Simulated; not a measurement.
# CuCrSe2, HSE06: a self-consistent calculation at fixed positions

Program: an electronic-structure code (development build), plane waves with its own PAW datasets. The cell is a known structure type with other elements put in, then strained and with its atoms displaced. It was generated, and needn't be a real material.

## Input

Lengths are in Å, energies in eV and positions fractional. Keys for the starting density, mixing and convergence are left out.

```yaml
crystal:
  lattice:
    - [3.693515, -0.000621, -0.012247]
    - [-1.847295, 3.218117, 0.012748]
    - [-0.021568, -2.131508, 6.623316]
  atoms:
    - { symbol: Cu, position: [0.147118, 0.297993, 0.44364], spin: 1.0 }
    - { symbol: Cr, position: [0.001774, 0.012555, 0.002345], spin: 3.0 }
    - { symbol: Se, position: [0.275295, 0.531996, 0.809028] }
    - { symbol: Se, position: [0.714431, 0.467335, 0.22247] }
kpoints:
  mp_grid: { grid: [3, 4, 2], shift: [0, 0, 0] }
magnetization:
  spin_polarized: true
scf:
  occupations: { method: fermi_dirac, width: 0.019 }
hamiltonian:
  pseudopotentials: { kind: paw }
  xc: hse06
basis:
  ecutwfc: 420
```

## Result

The hybrid ran on the mesh above. Its free energy and density were then corrected to a 6×6×3 mesh, by adding the change that a PBE run showed between the two meshes.

- Free energy: -20944.3511 eV per cell, -5236.0878 eV per atom (its zero depends on the PAW datasets)
- Valence electrons: 65
- k-points at the start of the run: 14
- Spin: collinear
- Total spin moment of the cell: about 3.0 μB

Electrons near each atom are the smooth valence density's integral over a sphere (radii in Å: Cu 1.40, Cr 1.40, Se 1.40). The spheres may overlap, only waves up to 11 Å⁻¹ are summed, and the values aren't ionic charges. The spin moments are the program's own, from other spheres that don't overlap.

| Atom | Electrons | Spin moment, μB |
|---|---|---|
| Cu 1 | 18.41 | -0.02 |
| Cr 2 | 13.27 | 2.96 |
| Se 3 | 15.21 | -0.13 |
| Se 4 | 15.21 | -0.09 |

Long-wave Fourier components of the smooth valence density, as its integral over the cell times exp(-iG·r), in electrons:

| h k l | d, Å | Re | Im |
|---|---|---|---|
| 0 0 1 | 6.628 | 3.72 | -7.12 |
| 0 0 2 | 3.314 | 2.03 | 13.5 |
| 0 1 -1 | 3.174 | 17.2 | 11.1 |
| 1 -1 0 | 3.167 | 18.1 | 12.8 |
| 1 0 0 | 3.160 | 14.4 | -12.2 |
| 0 1 0 | 3.065 | -16.6 | -14.9 |
| 1 0 -1 | 3.052 | -16.6 | 11.2 |
| 1 -1 1 | 3.042 | -15.7 | -12.2 |
| 1 -1 -1 | 2.703 | 16.4 | -4.57 |
| 0 1 -2 | 2.696 | 15.5 | -4.05 |
| 1 0 1 | 2.688 | 14.9 | 6.07 |
| 0 1 1 | 2.506 | -1.28 | 13.4 |
| 1 0 -2 | 2.499 | 0.89 | -14.7 |
| 1 -1 2 | 2.485 | -2.54 | 15.2 |

This state isn't known to be the ground state.
